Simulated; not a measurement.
# S4Pt2Rh2, r2SCAN: a self-consistent calculation at fixed positions

Program: an electronic-structure code (development build), plane waves with its own PAW datasets. The cell is a known structure type with other elements put in, then strained and with its atoms displaced. It was generated, and needn't be a real material.

## Input

Lengths are in Å, energies in eV and positions fractional. Keys for the starting density, mixing and convergence are left out.

```yaml
crystal:
  lattice:
    - [4.219987, -0.161752, -0.079012]
    - [-0.161752, 4.01729, -0.015898]
    - [-0.158613, -0.031915, 8.477112]
  atoms:
    - { symbol: S, position: [0.72346, 0.300388, 0.481869] }
    - { symbol: S, position: [0.223454, 0.760548, 0.485587] }
    - { symbol: S, position: [0.22548, 0.270121, 0.136983] }
    - { symbol: S, position: [0.779106, 0.757788, 0.851448] }
    - { symbol: Pt, position: [0.264672, 0.203917, 0.832407] }
    - { symbol: Pt, position: [0.738772, 0.723357, 0.20411] }
    - { symbol: Rh, position: [0.24484, 0.300634, 0.389976] }
    - { symbol: Rh, position: [0.758261, 0.715838, 0.597276] }
kpoints:
  mp_grid: { grid: [4, 5, 2], shift: [0.5, 0.0, 0.0] }
magnetization:
  spin_polarized: false
scf:
  occupations: { method: gaussian, width: 0.0159 }
  lower_state_search: "off"
hamiltonian:
  pseudopotentials: { kind: paw }
  xc: r2scan
basis:
  ecutwfc: 500
```

## Result

- Free energy: -41521.4708 eV per cell, -5190.1838 eV per atom (its zero depends on the PAW datasets)
- Energy extrapolated to zero smearing: -41521.4701 eV per cell
- Valence electrons: 94
- k-points at the start of the run: 20
- Spin: not polarised

Electrons near each atom are the smooth valence density's integral over a sphere (radii in Å: S 1.32, Pt 1.40, Rh 1.40). The spheres may overlap, only waves up to 11 Å⁻¹ are summed, and the values aren't ionic charges.

| Atom | Electrons |
|---|---|
| S 1 | 6.36 |
| S 2 | 6.09 |
| S 3 | 5.32 |
| S 4 | 5.28 |
| Pt 5 | 16.64 |
| Pt 6 | 16.63 |
| Rh 7 | 17.25 |
| Rh 8 | 17.17 |

Long-wave Fourier components of the smooth valence density, as its integral over the cell times exp(-iG·r), in electrons:

| h k l | d, Å | Re | Im |
|---|---|---|---|
| 0 0 1 | 8.472 | -16.1 | -3.37 |
| 0 0 2 | 4.236 | -5.66 | 6.37 |
| 1 0 0 | 4.208 | 0.17 | 0.00 |
| 0 1 0 | 4.008 | -6.43 | 0.99 |
| 1 0 -1 | 3.827 | -4.16 | -3.65 |
| 1 0 1 | 3.713 | 2.20 | -3.36 |
| 0 1 -1 | 3.637 | 3.97 | -10.3 |
| 0 1 1 | 3.609 | 9.89 | 2.99 |
| 1 0 -2 | 3.044 | -29.9 | -1.73 |
| 1 -1 0 | 3.023 | 41.6 | -5.80 |
| 1 0 2 | 2.930 | 31.4 | -2.84 |
| 0 1 -2 | 2.926 | -31.3 | -4.96 |
| 0 1 2 | 2.897 | 27.1 | 0.61 |
| 1 -1 -1 | 2.865 | -7.50 | 0.62 |

This state isn't known to be the ground state.
